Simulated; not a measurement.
# Ba2BiDyO6, r2SCAN: a self-consistent calculation at fixed positions

Program: an electronic-structure code (development build), plane waves with its own PAW datasets. The cell is strained, with displaced atoms. It was generated, and needn't be a real material.

## Input

Lengths are in Å, energies in eV and positions fractional. Keys for the starting density, mixing and convergence are left out.

```yaml
crystal:
  lattice:
    - [0.239374, 4.189903, 4.35951]
    - [4.341605, 0.011141, 4.587743]
    - [4.320718, 4.397249, 0.032028]
  atoms:
    - { symbol: Ba, position: [0.222122, 0.263545, 0.247086] }
    - { symbol: Ba, position: [0.759071, 0.752796, 0.734479] }
    - { symbol: Bi, position: [0.997696, 0.996534, 0.007083] }
    - { symbol: Dy, position: [0.495558, 0.500784, 0.485384] }
    - { symbol: O, position: [0.766511, 0.217224, 0.253503] }
    - { symbol: O, position: [0.245672, 0.755694, 0.25244] }
    - { symbol: O, position: [0.247014, 0.749196, 0.764939] }
    - { symbol: O, position: [0.73212, 0.244284, 0.773005] }
    - { symbol: O, position: [0.232187, 0.234679, 0.759242] }
    - { symbol: O, position: [0.760443, 0.756937, 0.230588] }
kpoints:
  mp_grid: { grid: [4, 4, 4], shift: [0.5, 0.0, 0.5] }
magnetization:
  spin_polarized: false
scf:
  occupations: { method: fermi_dirac }
  lower_state_search: standard
hamiltonian:
  pseudopotentials: { kind: paw }
  xc: r2scan
basis:
  ecutwfc: 500
```

## Result

- Free energy: -38374.5466 eV per cell, -3837.4547 eV per atom (its zero depends on the PAW datasets)
- Energy extrapolated to zero smearing: -38374.4246 eV per cell
- Valence electrons: 91
- k-points at the start of the run: 32
- Spin: not polarised

Electrons near each atom are the smooth valence density's integral over a sphere (radii in Å: Ba 1.40, Bi 1.40, Dy 1.40, O 0.95). The spheres may overlap, only waves up to 11 Å⁻¹ are summed, and the values aren't ionic charges.

| Atom | Electrons |
|---|---|
| Ba 1 | 7.33 |
| Ba 2 | 7.33 |
| Bi 3 | 13.25 |
| Dy 4 | 18.09 |
| O 5 | 5.78 |
| O 6 | 5.75 |
| O 7 | 5.70 |
| O 8 | 5.67 |
| O 9 | 5.68 |
| O 10 | 5.68 |

Long-wave Fourier components of the smooth valence density, as its integral over the cell times exp(-iG·r), in electrons:

| h k l | d, Å | Re | Im |
|---|---|---|---|
| 1 1 1 | 5.093 | -4.03 | -1.87 |
| 0 1 0 | 5.061 | -3.16 | 0.48 |
| 0 0 1 | 5.040 | -3.36 | -2.01 |
| 1 0 0 | 4.723 | -2.45 | -0.23 |
| 1 1 0 | 4.448 | 25.5 | 1.56 |
| 1 0 1 | 4.280 | 25.2 | -0.15 |
| 0 1 1 | 4.201 | 25.2 | 0.29 |
| 0 1 -1 | 3.160 | 19.1 | -0.72 |
| 1 2 1 | 3.153 | 19.4 | -0.48 |
| 1 1 2 | 3.082 | 18.3 | 5.50 |
| 2 1 1 | 3.014 | 18.0 | 0.86 |
| 1 0 -1 | 2.964 | 17.7 | 0.93 |
| 1 -1 0 | 2.921 | 17.5 | 1.71 |
| 1 2 0 | 2.728 | -4.80 | 0.33 |

This state isn't known to be the ground state.
